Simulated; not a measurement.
# H3TbEu, r2SCAN: a self-consistent calculation at fixed positions

Program: an electronic-structure code (development build), plane waves with its own PAW datasets. The cell is a known structure type with other elements put in, then strained and with its atoms displaced. It was generated, and needn't be a real material.

## Input

Lengths are in Å, energies in eV and positions fractional. Keys for the starting density, mixing and convergence are left out.

```yaml
crystal:
  lattice:
    - [4.184294, -0.003199, -0.002226]
    - [-0.003199, 4.187828, 0.009853]
    - [-0.002226, 0.009853, 4.18837]
  atoms:
    - { symbol: H, position: [0.49677, 0.991043, 0.987466] }
    - { symbol: H, position: [0.994491, 0.536957, 0.000918] }
    - { symbol: H, position: [0.010821, 0.989907, 0.468973] }
    - { symbol: Tb, position: [0.031963, 0.979795, 0.012996] }
    - { symbol: Eu, position: [0.508274, 0.482257, 0.493512] }
kpoints:
  mp_grid: { grid: [4, 4, 4], shift: [0.5, 0.0, 0.0] }
magnetization:
  spin_polarized: false
scf:
  occupations: { method: fermi_dirac }
  lower_state_search: standard
hamiltonian:
  pseudopotentials: { kind: paw }
  xc: r2scan
basis:
  ecutwfc: 500
```

## Result

- Free energy: -18773.1177 eV per cell, -3754.6235 eV per atom (its zero depends on the PAW datasets)
- Energy extrapolated to zero smearing: -18772.9740 eV per cell
- Valence electrons: 39
- k-points at the start of the run: 32
- Spin: not polarised

Electrons near each atom are the smooth valence density's integral over a sphere (radii in Å: H 0.66, Tb 1.40, Eu 1.40). The spheres may overlap, only waves up to 11 Å⁻¹ are summed, and the values aren't ionic charges.

| Atom | Electrons |
|---|---|
| H 1 | 0.69 |
| H 2 | 0.70 |
| H 3 | 0.69 |
| Tb 4 | 17.06 |
| Eu 5 | 14.68 |

Long-wave Fourier components of the smooth valence density, as its integral over the cell times exp(-iG·r), in electrons:

| h k l | d, Å | Re | Im |
|---|---|---|---|
| 0 0 1 | 4.188 | 2.95 | -1.79 |
| 0 1 0 | 4.188 | 2.96 | 0.78 |
| 1 0 0 | 4.184 | 2.71 | -2.27 |
| 0 1 1 | 2.968 | 20.2 | 2.06 |
| 1 -1 0 | 2.962 | 19.5 | -5.53 |
| 1 0 -1 | 2.962 | 20.1 | -1.96 |
| 1 0 1 | 2.959 | 19.8 | -3.47 |
| 1 1 0 | 2.958 | 20.2 | -0.20 |
| 0 1 -1 | 2.954 | 20.0 | 3.30 |
| 1 -1 -1 | 2.423 | -0.09 | -0.67 |
| 1 1 1 | 2.419 | -0.06 | -2.35 |
| 1 -1 1 | 2.414 | -0.71 | -3.08 |
| 1 1 -1 | 2.413 | 0.01 | 0.16 |
| 0 0 2 | 2.094 | 16.1 | -0.50 |

This state isn't known to be the ground state.
